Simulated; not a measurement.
# Sb2O8K6, PBE: a self-consistent calculation at fixed positions

Program: an electronic-structure code (development build), plane waves with its own PAW datasets. The cell matches entry 2012333 of the Crystallography Open Database, at 0.996 times its volume per atom.

## Input

Lengths are in Å, energies in eV and positions fractional. Keys for the starting density, mixing and convergence are left out.

```yaml
crystal:
  lattice:
    - [5.789065, 0.0, 0.0]
    - [0.0, 6.584161, 0.0]
    - [-1.796586, 0.0, 5.103387]
  atoms:
    - { symbol: Sb, position: [0.5, 0.86977, 0.25] }
    - { symbol: Sb, position: [0.5, 0.13023, 0.75] }
    - { symbol: O, position: [0.2733, 0.3322, 0.5407] }
    - { symbol: O, position: [0.7267, 0.3322, 0.9593] }
    - { symbol: O, position: [0.7267, 0.6678, 0.4593] }
    - { symbol: O, position: [0.2733, 0.6678, 0.0407] }
    - { symbol: O, position: [0.3045, 0.0986, 0.0005] }
    - { symbol: O, position: [0.6955, 0.0986, 0.4995] }
    - { symbol: O, position: [0.6955, 0.9014, 0.9995] }
    - { symbol: O, position: [0.3045, 0.9014, 0.5005] }
    - { symbol: K, position: [0.5, 0.3832, 0.25] }
    - { symbol: K, position: [0.5, 0.6168, 0.75] }
    - { symbol: K, position: [0.0, 0.1253, 0.25] }
    - { symbol: K, position: [0.0, 0.8747, 0.75] }
    - { symbol: K, position: [0.0, 0.6099, 0.25] }
    - { symbol: K, position: [0.0, 0.3901, 0.75] }
kpoints:
  mp_grid: { grid: [4, 3, 4], shift: [0.0, 0.0, 0.0] }
magnetization:
  spin_polarized: false
scf:
  occupations: { method: fermi_dirac }
  lower_state_search: "off"
hamiltonian:
  pseudopotentials: { kind: paw }
  xc: pbe
basis:
  ecutwfc: 420
```

## Result

- Free energy: -26732.3391 eV per cell, -1670.7712 eV per atom (its zero depends on the PAW datasets)
- Energy extrapolated to zero smearing: -26732.3391 eV per cell
- Valence electrons: 132
- k-points at the start of the run: 20
- Spin: not polarised

Electrons near each atom are the smooth valence density's integral over a sphere (radii in Å: Sb 1.40, O 0.95, K 1.40). The spheres may overlap, only waves up to 11 Å⁻¹ are summed, and the values aren't ionic charges.

| Atom | Electrons |
|---|---|
| Sb 1 | 13.89 |
| Sb 2 | 13.89 |
| O 3 | 5.81 |
| O 4 | 5.81 |
| O 5 | 5.81 |
| O 6 | 5.81 |
| O 7 | 5.78 |
| O 8 | 5.78 |
| O 9 | 5.78 |
| O 10 | 5.78 |
| K 11 | 8.30 |
| K 12 | 8.30 |
| K 13 | 8.27 |
| K 14 | 8.27 |
| K 15 | 8.16 |
| K 16 | 8.16 |

Long-wave Fourier components of the smooth valence density, as its integral over the cell times exp(-iG·r), in electrons:

| h k l | d, Å | Re | Im |
|---|---|---|---|
| 0 1 0 | 6.584 | 12.4 | 0.00 |
| 1 0 0 | 5.461 | -20.7 | 0.00 |
| 1 1 0 | 4.203 | -10.1 | 0.00 |
| 1 -1 0 | 4.203 | -10.1 | 0.00 |
| 0 1 1 | 4.034 | 10.6 | 0.00 |
| 0 1 -1 | 4.034 | -10.6 | 0.00 |
| 1 1 -1 | 3.748 | 14.3 | 0.00 |
| 1 -1 -1 | 3.748 | -14.3 | 0.00 |
| 0 2 0 | 3.292 | -1.85 | 0.00 |
| 1 1 1 | 2.901 | -1.63 | 0.00 |
| 1 -1 1 | 2.901 | 1.63 | 0.00 |
| 1 2 0 | 2.819 | 1.29 | 0.00 |
| 1 -2 0 | 2.819 | 1.29 | 0.00 |
| 0 2 1 | 2.766 | 3.08 | 0.00 |

This state isn't known to be the ground state.
